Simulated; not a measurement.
# SbMgCu, r2SCAN: a self-consistent calculation at fixed positions

Program: an electronic-structure code (development build), plane waves with its own PAW datasets. The cell matches entry 1536177 of the Crystallography Open Database, at 0.987 times its volume per atom.

## Input

Lengths are in Å, energies in eV and positions fractional. Keys for the starting density, mixing and convergence are left out.

```yaml
crystal:
  lattice:
    - [0.0, 3.070491, 3.070491]
    - [3.070491, 0.0, 3.070491]
    - [3.070491, 3.070491, 0.0]
  atoms:
    - { symbol: Sb, position: [0.0, 0.0, 0.0] }
    - { symbol: Mg, position: [0.5, 0.5, 0.5] }
    - { symbol: Cu, position: [0.25, 0.25, 0.25] }
kpoints:
  mp_grid: { grid: [5, 5, 5], shift: [0.0, 0.0, 0.0] }
magnetization:
  spin_polarized: false
scf:
  occupations: { method: fermi_dirac, width: 0.0245 }
  lower_state_search: "off"
hamiltonian:
  pseudopotentials: { kind: paw }
  xc: r2scan
basis:
  ecutwfc: 500
```

## Result

- Free energy: -15057.7177 eV per cell, -5019.2392 eV per atom (its zero depends on the PAW datasets)
- Energy extrapolated to zero smearing: -15057.7169 eV per cell
- Valence electrons: 44
- k-points at the start of the run: 10
- Spin: not polarised

Electrons near each atom are the smooth valence density's integral over a sphere (radii in Å: Sb 1.40, Mg 1.40, Cu 1.40). The spheres may overlap, only waves up to 11 Å⁻¹ are summed, and the values aren't ionic charges.

| Atom | Electrons |
|---|---|
| Sb 1 | 13.30 |
| Mg 2 | 8.99 |
| Cu 3 | 18.77 |

Long-wave Fourier components of the smooth valence density, as its integral over the cell times exp(-iG·r), in electrons:

| h k l | d, Å | Re | Im |
|---|---|---|---|
| 0 0 1 | 3.546 | 2.55 | -15.6 |
| 0 1 0 | 3.546 | 2.55 | -15.6 |
| 1 0 0 | 3.546 | 2.55 | -15.6 |
| 1 1 1 | 3.546 | 2.55 | 15.6 |
| 0 1 1 | 3.071 | 1.46 | 0.00 |
| 1 0 1 | 3.071 | 1.46 | 0.00 |
| 1 1 0 | 3.071 | 1.46 | 0.00 |
| 0 1 -1 | 2.171 | 24.5 | 0.00 |
| 1 0 -1 | 2.171 | 24.5 | 0.00 |
| 1 1 2 | 2.171 | 24.5 | 0.00 |
| 1 -1 0 | 2.171 | 24.5 | 0.00 |
| 1 2 1 | 2.171 | 24.5 | 0.00 |
| 2 1 1 | 2.171 | 24.5 | 0.00 |
| 0 1 2 | 1.852 | -0.20 | 10.6 |

This state isn't known to be the ground state.
